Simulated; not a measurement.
# SnLiMgPd, PBE: a self-consistent calculation at fixed positions

Program: an electronic-structure code (development build), plane waves with its own PAW datasets. The cell matches entry 7221473 of the Crystallography Open Database, at 0.974 times its volume per atom.

## Input

Lengths are in Å, energies in eV and positions fractional. Keys for the starting density, mixing and convergence are left out.

```yaml
crystal:
  lattice:
    - [0.0, 3.181565, 3.181565]
    - [3.181565, 0.0, 3.181565]
    - [3.181565, 3.181565, 0.0]
  atoms:
    - { symbol: Sn, position: [0.0, 0.0, 0.0] }
    - { symbol: Li, position: [0.75, 0.75, 0.75] }
    - { symbol: Mg, position: [0.5, 0.5, 0.5] }
    - { symbol: Pd, position: [0.25, 0.25, 0.25] }
kpoints:
  mp_grid: { grid: [5, 5, 5], shift: [0.0, 0.0, 0.0] }
magnetization:
  spin_polarized: false
scf:
  occupations: { method: fermi_dirac }
  lower_state_search: "off"
hamiltonian:
  pseudopotentials: { kind: paw }
  xc: pbe
basis:
  ecutwfc: 420
```

## Result

- Free energy: -15127.8448 eV per cell, -3781.9612 eV per atom (its zero depends on the PAW datasets)
- Energy extrapolated to zero smearing: -15127.8309 eV per cell
- Valence electrons: 45
- k-points at the start of the run: 10
- Spin: not polarised

Electrons near each atom are the smooth valence density's integral over a sphere (radii in Å: Sn 1.40, Li 1.40, Mg 1.40, Pd 1.40). The spheres may overlap, only waves up to 11 Å⁻¹ are summed, and the values aren't ionic charges.

| Atom | Electrons |
|---|---|
| Sn 1 | 12.43 |
| Li 2 | 2.95 |
| Mg 3 | 9.10 |
| Pd 4 | 17.45 |

Long-wave Fourier components of the smooth valence density, as its integral over the cell times exp(-iG·r), in electrons:

| h k l | d, Å | Re | Im |
|---|---|---|---|
| 0 1 0 | 3.674 | 1.81 | -11.3 |
| 1 0 0 | 3.674 | 1.81 | -11.3 |
| 0 0 1 | 3.674 | 1.81 | -11.3 |
| 1 1 1 | 3.674 | 1.81 | 11.3 |
| 1 1 0 | 3.182 | 1.72 | 0.00 |
| 0 1 1 | 3.182 | 1.72 | 0.00 |
| 1 0 1 | 3.182 | 1.72 | 0.00 |
| 1 -1 0 | 2.250 | 22.4 | 0.00 |
| 0 1 -1 | 2.250 | 22.4 | 0.00 |
| 1 0 -1 | 2.250 | 22.4 | 0.00 |
| 1 2 1 | 2.250 | 22.4 | 0.00 |
| 2 1 1 | 2.250 | 22.4 | 0.00 |
| 1 1 2 | 2.250 | 22.4 | 0.00 |
| 0 2 1 | 1.919 | -0.69 | 5.42 |

This state isn't known to be the ground state.
